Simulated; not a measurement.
# PbF6V, r2SCAN +U: a self-consistent calculation at fixed positions

Program: an electronic-structure code (development build), plane waves with its own PAW datasets. The cell is a known structure type with other elements put in, at an estimated volume. It was generated, and needn't be a real material.

## Input

Lengths are in Å, energies in eV and positions fractional. Keys for the starting density, mixing and convergence are left out.

```yaml
crystal:
  lattice:
    - [2.57378178, 4.45791797, 0.0]
    - [-2.57378178, 4.45791797, 0.0]
    - [0.0, -2.97194201, 4.66014515]
  atoms:
    - { symbol: Pb, position: [0.5, 0.5, 0.5] }
    - { symbol: F, position: [0.239, 0.619, 0.76] }
    - { symbol: F, position: [0.902, 0.239, 0.76] }
    - { symbol: F, position: [0.619, 0.902, 0.76] }
    - { symbol: F, position: [0.761, 0.381, 0.24] }
    - { symbol: F, position: [0.098, 0.761, 0.24] }
    - { symbol: F, position: [0.381, 0.098, 0.24] }
    - { symbol: V, position: [0.0, 0.0, 0.0] }
kpoints:
  mp_grid: { grid: [4, 4, 4], shift: [0.0, 0.0, 0.0] }
magnetization:
  spin_polarized: true
scf:
  occupations: { method: gaussian, width: 0.0328 }
hamiltonian:
  pseudopotentials: { kind: paw }
  xc: r2scan
  hubbard:
    projectors: atomic
    sites: [{ species: V, l: d, u: 4.65, j: 0.47 }]
basis:
  ecutwfc: 500
```

## Result

- Free energy: -19696.9644 eV per cell, -2462.1205 eV per atom (its zero depends on the PAW datasets)
- Energy extrapolated to zero smearing: -19696.9641 eV per cell
- Valence electrons: 69
- k-points at the start of the run: 36 (the crystal's symmetry wasn't imposed)
- Spin: collinear
- Total spin moment of the cell: about 3.0 μB

Electrons near each atom are the smooth valence density's integral over a sphere (radii in Å: Pb 1.40, F 0.96, V 1.40). The spheres may overlap, only waves up to 11 Å⁻¹ are summed, and the values aren't ionic charges. The spin moments are the program's own, from other spheres that don't overlap.

| Atom | Electrons | Spin moment, μB |
|---|---|---|
| Pb 1 | 12.23 | 0.16 |
| F 2 | 6.79 | 0.07 |
| F 3 | 6.79 | 0.08 |
| F 4 | 6.78 | 0.07 |
| F 5 | 6.79 | 0.07 |
| F 6 | 6.79 | 0.08 |
| F 7 | 6.78 | 0.07 |
| V 8 | 12.71 | 1.64 |

Eigenvalues of the Hubbard occupation matrices (spin up; spin down):

- V 8 3d: 0.17 0.33 0.35 0.99 0.99; 0.10 0.10 0.12 0.28 0.28

Long-wave Fourier components of the smooth valence density, as its integral over the cell times exp(-iG·r), in electrons:

| h k l | d, Å | Re | Im |
|---|---|---|---|
| 0 0 1 | 4.660 | 2.41 | 0.00 |
| 0 1 0 | 4.247 | 2.06 | 0.00 |
| 1 0 0 | 4.247 | 2.03 | 0.00 |
| 1 1 -1 | 4.247 | 2.05 | 0.00 |
| 1 1 0 | 3.759 | 21.4 | 0.00 |
| 0 1 -1 | 3.759 | 21.4 | 0.00 |
| 1 0 -1 | 3.759 | 21.4 | 0.00 |
| 0 1 1 | 2.751 | 11.9 | 0.00 |
| 1 0 1 | 2.751 | 11.8 | 0.00 |
| 1 1 -2 | 2.751 | 11.8 | 0.00 |
| 1 -1 0 | 2.574 | -0.90 | 0.00 |
| 1 2 -1 | 2.574 | -0.85 | 0.00 |
| 2 1 -1 | 2.574 | -0.91 | 0.00 |
| 0 1 -2 | 2.369 | -0.10 | 0.00 |

A later search on this cell and these settings reached a state 3.7 meV per atom lower, so the state above isn't the ground state.
